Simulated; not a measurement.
# SnTl2As2S6, r2SCAN with spin-orbit coupling: a self-consistent calculation at fixed positions

Program: an electronic-structure code (development build), plane waves with its own PAW datasets. The cell is strained, with displaced atoms. It was generated, and needn't be a real material.

## Input

Lengths are in Å, energies in eV and positions fractional. Keys for the starting density, mixing and convergence are left out.

```yaml
crystal:
  lattice:
    - [7.08059, -0.021626, 0.090394]
    - [-3.559024, 5.727159, -0.049029]
    - [0.096943, -0.004746, 7.149461]
  atoms:
    - { symbol: Sn, position: [0.997607, 0.001516, 0.990724] }
    - { symbol: Tl, position: [0.291498, 0.652589, 0.360158] }
    - { symbol: Tl, position: [0.637908, 0.296051, 0.594754] }
    - { symbol: As, position: [0.35539, 0.678521, 0.935017] }
    - { symbol: As, position: [0.732575, 0.410099, 0.062603] }
    - { symbol: S, position: [0.176956, 0.286001, 0.756947] }
    - { symbol: S, position: [0.697666, 0.895856, 0.754244] }
    - { symbol: S, position: [0.199426, 0.841178, 0.761991] }
    - { symbol: S, position: [0.747874, 0.665806, 0.282154] }
    - { symbol: S, position: [0.351417, 0.131333, 0.22704] }
    - { symbol: S, position: [0.858781, 0.155024, 0.236929] }
kpoints:
  mp_grid: { grid: [3, 3, 3], shift: [0.5, 0.0, 0.5] }
magnetization:
  noncollinear: true
  spin_orbit: true
scf:
  occupations: { method: fermi_dirac }
hamiltonian:
  pseudopotentials: { kind: paw_fr }
  xc: r2scan
basis:
  ecutwfc: 500
```

## Result

- Free energy: -44037.2148 eV per cell, -4003.3832 eV per atom (its zero depends on the PAW datasets)
- Energy extrapolated to zero smearing: -44037.2113 eV per cell
- Valence electrons: 106
- k-points at the start of the run: 14
- Spin: spinor wavefunctions, with every site's spin moment under 0.01 μB

Electrons near each atom are the smooth valence density's integral over a sphere (radii in Å: Sn 1.40, Tl 1.40, As 1.40, S 1.32). The spheres may overlap, only waves up to 11 Å⁻¹ are summed, and the values aren't ionic charges.

| Atom | Electrons |
|---|---|
| Sn 1 | 12.23 |
| Tl 2 | 11.15 |
| Tl 3 | 11.13 |
| As 4 | 13.83 |
| As 5 | 13.76 |
| S 6 | 5.29 |
| S 7 | 5.22 |
| S 8 | 5.24 |
| S 9 | 5.22 |
| S 10 | 5.13 |
| S 11 | 5.20 |

Long-wave Fourier components of the smooth valence density, as the integral over the cell of the density times exp(-iG·r), in electrons:

| h k l | d, Å | Re | Im |
|---|---|---|---|
| 0 0 1 | 7.148 | 21.7 | -1.33 |
| 1 -1 0 | 6.035 | -6.65 | 0.89 |
| 1 0 0 | 6.002 | -5.33 | 0.96 |
| 0 1 0 | 5.716 | -5.33 | 1.99 |
| 1 -1 1 | 4.665 | 4.31 | 3.41 |
| 1 0 1 | 4.646 | 14.2 | -0.70 |
| 1 -1 -1 | 4.560 | 12.0 | 1.18 |
| 1 0 -1 | 4.548 | 4.07 | 2.64 |
| 0 1 -1 | 4.467 | 3.87 | -1.41 |
| 0 1 1 | 4.462 | 2.55 | 11.7 |
| 0 0 2 | 3.574 | 6.10 | 2.54 |
| 2 -1 0 | 3.539 | 37.4 | 4.31 |
| 1 -2 0 | 3.364 | 37.4 | 6.20 |
| 1 1 0 | 3.347 | 34.6 | -6.75 |

This state isn't known to be the ground state.
